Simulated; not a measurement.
# HgLa, a composed functional: a self-consistent calculation at fixed positions

Program: an electronic-structure code (development build), plane waves with its own PAW datasets. The cell is a known structure type with other elements put in, then strained and with its atoms displaced. It was generated, and needn't be a real material.

## Input

Lengths are in Å, energies in eV and positions fractional. Keys for the starting density, mixing and convergence are left out.

```yaml
crystal:
  lattice:
    - [3.977321, 0.063439, 0.093029]
    - [0.063439, 4.050037, 0.008866]
    - [0.093029, 0.008866, 3.820831]
  atoms:
    - { symbol: Hg, position: [0.013142, 0.000802, 0.997334] }
    - { symbol: La, position: [0.51414, 0.50816, 0.499463] }
kpoints:
  mp_grid: { grid: [5, 5, 5], shift: [0.5, 0.0, 0.0] }
magnetization:
  spin_polarized: false
scf:
  occupations: { method: fermi_dirac }
  lower_state_search: "off"
hamiltonian:
  pseudopotentials: { kind: paw }
  xc: { exchange: { b88: 0.4, pbe: 0.6 }, correlation: pbe }
basis:
  ecutwfc: 420
```

## Result

- Free energy: -20091.1680 eV per cell, -10045.5840 eV per atom (its zero depends on the PAW datasets)
- Energy extrapolated to zero smearing: -20091.1281 eV per cell
- Valence electrons: 31
- k-points at the start of the run: 63
- Spin: not polarised

Electrons near each atom are the smooth valence density's integral over a sphere (radii in Å: Hg 1.40, La 1.40). The spheres may overlap, only waves up to 11 Å⁻¹ are summed, and the values aren't ionic charges.

| Atom | Electrons |
|---|---|
| Hg 1 | 18.62 |
| La 2 | 8.16 |

Long-wave Fourier components of the smooth valence density, as its integral over the cell times exp(-iG·r), in electrons:

| h k l | d, Å | Re | Im |
|---|---|---|---|
| 0 1 0 | 4.048 | 9.32 | 0.23 |
| 1 0 0 | 3.972 | 9.26 | -0.73 |
| 0 0 1 | 3.818 | 9.25 | 0.23 |
| 1 1 0 | 2.881 | 15.6 | -1.57 |
| 1 0 1 | 2.821 | 15.3 | -1.08 |
| 1 -1 0 | 2.792 | 15.1 | -1.04 |
| 0 1 1 | 2.782 | 15.1 | -0.03 |
| 0 1 -1 | 2.773 | 15.0 | -0.44 |
| 1 0 -1 | 2.689 | 14.4 | -1.41 |
| 1 1 1 | 2.342 | 7.18 | -0.35 |
| 1 -1 1 | 2.288 | 7.02 | -0.49 |
| 1 1 -1 | 2.260 | 6.94 | -0.64 |
| 1 -1 -1 | 2.221 | 6.82 | -0.76 |
| 0 2 0 | 2.024 | 9.37 | -0.23 |

This state isn't known to be the ground state.
